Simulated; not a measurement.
# AgSm, r2SCAN: a self-consistent calculation at fixed positions

Program: an electronic-structure code (development build), plane waves with its own PAW datasets. The cell matches entry 1509544 of the Crystallography Open Database, at 1.023 times its volume per atom.

## Input

Lengths are in Å, energies in eV and positions fractional. Keys for the starting density, mixing and convergence are left out.

```yaml
crystal:
  lattice:
    - [3.701227, 0.0, 0.0]
    - [0.0, 3.701227, 0.0]
    - [0.0, 0.0, 3.701227]
  atoms:
    - { symbol: Ag, position: [0.0, 0.0, 0.0] }
    - { symbol: Sm, position: [0.5, 0.5, 0.5] }
kpoints:
  mp_grid: { grid: [5, 5, 5], shift: [0.0, 0.0, 0.0] }
magnetization:
  spin_polarized: false
scf:
  occupations: { method: fermi_dirac }
  lower_state_search: standard
hamiltonian:
  pseudopotentials: { kind: paw }
  xc: r2scan
basis:
  ecutwfc: 500
```

## Result

- Free energy: -15857.6361 eV per cell, -7928.8180 eV per atom (its zero depends on the PAW datasets)
- Energy extrapolated to zero smearing: -15857.5694 eV per cell
- Valence electrons: 35
- k-points at the start of the run: 63 (the crystal's symmetry wasn't imposed)
- Spin: not polarised

Electrons near each atom are the smooth valence density's integral over a sphere (radii in Å: Ag 1.40, Sm 1.40). The spheres may overlap, only waves up to 11 Å⁻¹ are summed, and the values aren't ionic charges.

| Atom | Electrons |
|---|---|
| Ag 1 | 18.14 |
| Sm 2 | 13.68 |

Long-wave Fourier components of the smooth valence density, as its integral over the cell times exp(-iG·r), in electrons:

| h k l | d, Å | Re | Im |
|---|---|---|---|
| 0 0 1 | 3.701 | 4.12 | 0.00 |
| 0 1 0 | 3.701 | 4.12 | 0.00 |
| 1 0 0 | 3.701 | 4.12 | 0.00 |
| 0 1 1 | 2.617 | 18.8 | 0.00 |
| 0 1 -1 | 2.617 | 18.8 | 0.00 |
| 1 0 1 | 2.617 | 18.8 | 0.00 |
| 1 0 -1 | 2.617 | 18.8 | 0.00 |
| 1 1 0 | 2.617 | 18.8 | 0.00 |
| 1 -1 0 | 2.617 | 18.8 | 0.00 |
| 1 1 1 | 2.137 | 3.17 | 0.00 |
| 1 1 -1 | 2.137 | 3.18 | 0.00 |
| 1 -1 1 | 2.137 | 3.18 | 0.00 |
| 1 -1 -1 | 2.137 | 3.18 | 0.00 |
| 0 0 2 | 1.851 | 11.9 | 0.00 |

This state isn't known to be the ground state.
